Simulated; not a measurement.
# Cu2C2F6, a composed functional +U: a self-consistent calculation at fixed positions

Program: an electronic-structure code (development build), plane waves with its own PAW datasets. The cell is a known structure type with other elements put in, then strained and with its atoms displaced. It was generated, and needn't be a real material.

## Input

Lengths are in Å, energies in eV and positions fractional. Keys for the starting density, mixing and convergence are left out.

```yaml
crystal:
  lattice:
    - [5.129943, 0.009296, 0.008454]
    - [-2.556921, 4.47541, -0.003927]
    - [0.003729, -2.986329, 5.523341]
  atoms:
    - { symbol: Cu, position: [0.98429, 0.982994, 0.99314] }
    - { symbol: Cu, position: [0.500263, 0.002802, 0.50212] }
    - { symbol: C, position: [0.251651, 0.507081, 0.760178] }
    - { symbol: C, position: [0.754255, 0.498996, 0.256426] }
    - { symbol: F, position: [0.51857, 0.518554, 0.754852] }
    - { symbol: F, position: [0.230158, 0.763039, 0.758968] }
    - { symbol: F, position: [0.970393, 0.227396, 0.760305] }
    - { symbol: F, position: [0.488905, 0.510713, 0.249333] }
    - { symbol: F, position: [0.742714, 0.224676, 0.241184] }
    - { symbol: F, position: [0.032229, 0.793997, 0.253395] }
kpoints:
  mp_grid: { grid: [4, 5, 3], shift: [0.5, 0.5, 0.0] }
magnetization:
  spin_polarized: false
scf:
  occupations: { method: gaussian, width: 0.2995 }
  lower_state_search: "off"
hamiltonian:
  pseudopotentials: { kind: paw }
  xc: { exchange: { rpbe: 0.71, slater: 0.29 }, correlation: lyp }
  hubbard:
    projectors: all-electron-ortho-atomic
    sites: [{ species: Cu, l: d, u_eff: 4.67 }]
total_charge: -2
basis:
  ecutwfc: 420
```

## Result

- Free energy: -18486.3236 eV per cell, -1848.6324 eV per atom (its zero depends on the PAW datasets)
- Energy extrapolated to zero smearing: -18486.2062 eV per cell
- Valence electrons: 90
- k-points at the start of the run: 30
- Spin: not polarised

Electrons near each atom are the smooth valence density's integral over a sphere (radii in Å: Cu 1.40, C 1.06, F 0.96). The spheres may overlap, only waves up to 11 Å⁻¹ are summed, and the values aren't ionic charges.

| Atom | Electrons |
|---|---|
| Cu 1 | 18.33 |
| Cu 2 | 18.29 |
| C 3 | 5.11 |
| C 4 | 4.95 |
| F 5 | 6.88 |
| F 6 | 6.84 |
| F 7 | 6.78 |
| F 8 | 6.83 |
| F 9 | 6.87 |
| F 10 | 6.75 |

Eigenvalues of the Hubbard occupation matrices (for one spin):

- Cu 1 3d: 1.00 1.00 1.00 1.00 1.00
- Cu 2 3d: 1.00 1.00 1.00 1.00 1.00

Long-wave Fourier components of the smooth valence density, as its integral over the cell times exp(-iG·r), in electrons:

| h k l | d, Å | Re | Im |
|---|---|---|---|
| 0 0 1 | 5.524 | 1.22 | 0.94 |
| 0 1 -1 | 4.325 | 0.34 | 1.86 |
| 1 0 0 | 4.309 | 0.34 | 1.88 |
| 1 -1 0 | 4.290 | 0.09 | -0.14 |
| 0 1 0 | 3.941 | 18.7 | 2.59 |
| 1 0 -1 | 3.922 | 18.4 | -0.09 |
| 1 -1 1 | 3.921 | 17.0 | 0.84 |
| 0 1 -2 | 3.041 | 41.6 | 0.11 |
| 1 0 1 | 3.039 | 41.2 | 2.52 |
| 1 -1 -1 | 3.026 | 41.4 | 0.97 |
| 0 0 2 | 2.762 | -5.63 | 2.40 |
| 0 1 1 | 2.664 | -0.70 | 1.09 |
| 1 -1 2 | 2.660 | -0.50 | 1.26 |
| 1 0 -2 | 2.656 | -1.25 | -1.03 |

This state isn't known to be the ground state.
